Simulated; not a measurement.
# Pt2F8, PBE: a self-consistent calculation at fixed positions

Program: an electronic-structure code (development build), plane waves with its own PAW datasets. The cell matches entry 4030430 of the Crystallography Open Database, at 1.029 times its volume per atom.

## Input

Lengths are in Å, energies in eV and positions fractional. Keys for the starting density, mixing and convergence are left out.

```yaml
crystal:
  lattice:
    - [0.0, 4.687023, 2.8837]
    - [0.0, -4.687023, 2.8837]
    - [4.841507, 0.0, -2.8837]
  atoms:
    - { symbol: Pt, position: [0.0, 0.0, 0.0] }
    - { symbol: Pt, position: [0.75, 0.25, 0.5] }
    - { symbol: F, position: [0.2787, 0.0055, 0.3182] }
    - { symbol: F, position: [0.6873, 0.9605, 0.6818] }
    - { symbol: F, position: [0.7105, 0.9373, 0.1818] }
    - { symbol: F, position: [0.7555, 0.5287, 0.8182] }
    - { symbol: F, position: [0.7701, 0.4919, 0.326] }
    - { symbol: F, position: [0.1659, 0.4441, 0.674] }
    - { symbol: F, position: [0.1941, 0.4159, 0.174] }
    - { symbol: F, position: [0.2419, 0.0201, 0.826] }
kpoints:
  mp_grid: { grid: [4, 4, 4], shift: [0.0, 0.0, 0.0] }
magnetization:
  spin_polarized: false
scf:
  occupations: { method: fermi_dirac }
  lower_state_search: "off"
hamiltonian:
  pseudopotentials: { kind: paw }
  xc: pbe
basis:
  ecutwfc: 420
```

## Result

- Free energy: -31503.0234 eV per cell, -3150.3023 eV per atom (its zero depends on the PAW datasets)
- Energy extrapolated to zero smearing: -31503.0222 eV per cell
- Valence electrons: 92
- k-points at the start of the run: 18
- Spin: not polarised

Electrons near each atom are the smooth valence density's integral over a sphere (radii in Å: Pt 1.40, F 0.96). The spheres may overlap, only waves up to 11 Å⁻¹ are summed, and the values aren't ionic charges.

| Atom | Electrons |
|---|---|
| Pt 1 | 17.51 |
| Pt 2 | 17.51 |
| F 3 | 6.68 |
| F 4 | 6.68 |
| F 5 | 6.68 |
| F 6 | 6.68 |
| F 7 | 6.71 |
| F 8 | 6.71 |
| F 9 | 6.71 |
| F 10 | 6.71 |

Long-wave Fourier components of the smooth valence density, as its integral over the cell times exp(-iG·r), in electrons:

| h k l | d, Å | Re | Im |
|---|---|---|---|
| 0 1 0 | 4.381 | 14.0 | -15.1 |
| 0 1 -1 | 4.381 | 15.1 | 14.0 |
| 1 0 0 | 4.381 | 15.1 | 14.0 |
| 1 0 -1 | 4.381 | 14.0 | -15.1 |
| 1 -1 1 | 3.368 | 26.3 | 0.00 |
| 1 -1 -1 | 3.368 | 26.3 | 0.00 |
| 0 1 1 | 2.697 | 9.39 | 9.48 |
| 0 1 -2 | 2.697 | 9.48 | -9.39 |
| 1 0 1 | 2.697 | 9.48 | -9.39 |
| 1 0 -2 | 2.697 | 9.39 | 9.48 |
| 1 -2 0 | 2.643 | 8.81 | -8.99 |
| 1 -2 1 | 2.643 | 8.99 | 8.81 |
| 2 -1 0 | 2.643 | 8.99 | -8.81 |
| 2 -1 -1 | 2.643 | 8.81 | 8.99 |

This state isn't known to be the ground state.
